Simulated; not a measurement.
# LuPt, PBE: a self-consistent calculation at fixed positions

Program: an electronic-structure code (development build), plane waves with its own PAW datasets. The cell is a known structure type with other elements put in, then strained and with its atoms displaced. It was generated, and needn't be a real material.

## Input

Lengths are in Å, energies in eV and positions fractional. Keys for the starting density, mixing and convergence are left out.

```yaml
crystal:
  lattice:
    - [3.461031, 0.035789, 0.053396]
    - [0.035789, 3.519674, 0.075595]
    - [0.053396, 0.075595, 3.439177]
  atoms:
    - { symbol: Lu, position: [0.514298, 0.495618, 0.497567] }
    - { symbol: Pt, position: [0.017178, 0.025162, 0.012017] }
kpoints:
  mp_grid: { grid: [5, 5, 5], shift: [0.5, 0.0, 0.0] }
magnetization:
  spin_polarized: false
scf:
  occupations: { method: fermi_dirac }
  lower_state_search: "off"
hamiltonian:
  pseudopotentials: { kind: paw }
  xc: pbe
basis:
  ecutwfc: 420
```

## Result

- Free energy: -27257.8171 eV per cell, -13628.9086 eV per atom (its zero depends on the PAW datasets)
- Energy extrapolated to zero smearing: -27257.7940 eV per cell
- Valence electrons: 43
- k-points at the start of the run: 63
- Spin: not polarised

Electrons near each atom are the smooth valence density's integral over a sphere (radii in Å: Lu 1.40, Pt 1.40). The spheres may overlap, only waves up to 11 Å⁻¹ are summed, and the values aren't ionic charges.

| Atom | Electrons |
|---|---|
| Lu 1 | 22.90 |
| Pt 2 | 16.96 |

Long-wave Fourier components of the smooth valence density, as its integral over the cell times exp(-iG·r), in electrons:

| h k l | d, Å | Re | Im |
|---|---|---|---|
| 0 1 0 | 3.517 | -6.39 | -2.49 |
| 1 0 0 | 3.459 | -6.26 | 0.34 |
| 0 0 1 | 3.436 | -6.26 | -1.21 |
| 0 1 1 | 2.512 | 24.0 | -1.42 |
| 1 1 0 | 2.490 | 23.7 | -3.27 |
| 1 0 1 | 2.475 | 23.7 | -2.73 |
| 1 -1 0 | 2.442 | 23.4 | -1.31 |
| 0 1 -1 | 2.406 | 23.2 | -0.52 |
| 1 0 -1 | 2.402 | 23.1 | -1.82 |
| 1 1 1 | 2.068 | -6.73 | -1.62 |
| 1 -1 -1 | 1.999 | -6.24 | 2.44 |
| 1 -1 1 | 1.983 | -6.23 | 1.11 |
| 1 1 -1 | 1.968 | -6.35 | -0.19 |
| 0 2 0 | 1.758 | 15.5 | -0.95 |

This state isn't known to be the ground state.
